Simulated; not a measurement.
# Sb2Rb2Mn2, PBE: a self-consistent calculation at fixed positions

Program: an electronic-structure code (development build), plane waves with its own PAW datasets. The cell is strained, with displaced atoms. It was generated, and needn't be a real material.

## Input

Lengths are in Å, energies in eV and positions fractional. Keys for the starting density, mixing and convergence are left out.

```yaml
crystal:
  lattice:
    - [4.678063, 0.090759, -0.075636]
    - [0.090759, 4.769399, -0.020897]
    - [-0.135269, -0.037373, 8.614387]
  atoms:
    - { symbol: Sb, position: [0.993037, 0.442859, 0.159708] }
    - { symbol: Sb, position: [0.457412, 0.036529, 0.823019] }
    - { symbol: Rb, position: [0.993582, 0.533464, 0.655043] }
    - { symbol: Rb, position: [0.474974, 0.937163, 0.314424] }
    - { symbol: Mn, position: [0.918955, 0.034581, 0.957546], spin: 4.5, spin_axis: [0.43867, 0.00485, 0.89864] }
    - { symbol: Mn, position: [0.536392, 0.534795, 0.965098], spin: 4.5, spin_axis: [0.45533, 0.0124, -0.89024] }
kpoints:
  mp_grid: { grid: [4, 4, 2], shift: [0.5, 0.0, 0.5] }
magnetization:
  noncollinear: true
  spin_orbit: false
scf:
  occupations: { method: fermi_dirac, width: 0.0104 }
hamiltonian:
  pseudopotentials: { kind: paw }
  xc: pbe
basis:
  ecutwfc: 420
```

## Result

- Free energy: -27301.7223 eV per cell, -4550.2871 eV per atom (its zero depends on the PAW datasets)
- Energy extrapolated to zero smearing: -27301.7223 eV per cell
- Valence electrons: 78
- k-points at the start of the run: 16
- Spin: spinor wavefunctions
- Total spin moment of the cell: about (0.0, 0.0, 0.0) μB

Electrons near each atom are the smooth valence density's integral over a sphere (radii in Å: Sb 1.40, Rb 1.40, Mn 1.40). The spheres may overlap, only waves up to 11 Å⁻¹ are summed, and the values aren't ionic charges. The spin moments are the program's own, under a smooth weight round each atom that overlaps its neighbours', so an atom can show some of a neighbour's spin and they needn't add up to the total.

| Atom | Electrons | Spin moment (x, y, z), μB |
|---|---|---|
| Sb 1 | 13.20 | 0.00, 0.00, 0.01 |
| Sb 2 | 13.36 | 0.00, 0.00, 0.02 |
| Rb 3 | 7.48 | 0.00, 0.00, 0.00 |
| Rb 4 | 7.48 | 0.00, 0.00, 0.00 |
| Mn 5 | 14.22 | -0.06, -0.01, 3.50 |
| Mn 6 | 14.08 | 0.06, 0.02, -3.57 |

Long-wave Fourier components of the smooth valence density, as the integral over the cell of the density times exp(-iG·r), in electrons:

| h k l | d, Å | Re | Im |
|---|---|---|---|
| 0 0 1 | 8.611 | 33.8 | 6.83 |
| 0 1 0 | 4.767 | 0.11 | -3.19 |
| 1 0 0 | 4.674 | -0.78 | 5.71 |
| 0 0 2 | 4.305 | 3.48 | 8.92 |
| 0 1 -1 | 4.184 | 0.00 | -14.5 |
| 1 0 -1 | 4.163 | -0.96 | 16.6 |
| 0 1 1 | 4.157 | 0.25 | 4.95 |
| 1 0 1 | 4.054 | -1.18 | -1.32 |
| 1 1 0 | 3.403 | -7.21 | -7.56 |
| 1 -1 0 | 3.275 | -7.56 | 5.46 |
| 1 0 -2 | 3.218 | 2.28 | 31.4 |
| 0 1 -2 | 3.208 | -2.07 | -22.0 |
| 1 1 -1 | 3.196 | 20.0 | -6.70 |
| 0 1 2 | 3.183 | -5.02 | 24.2 |

This state isn't known to be the ground state.
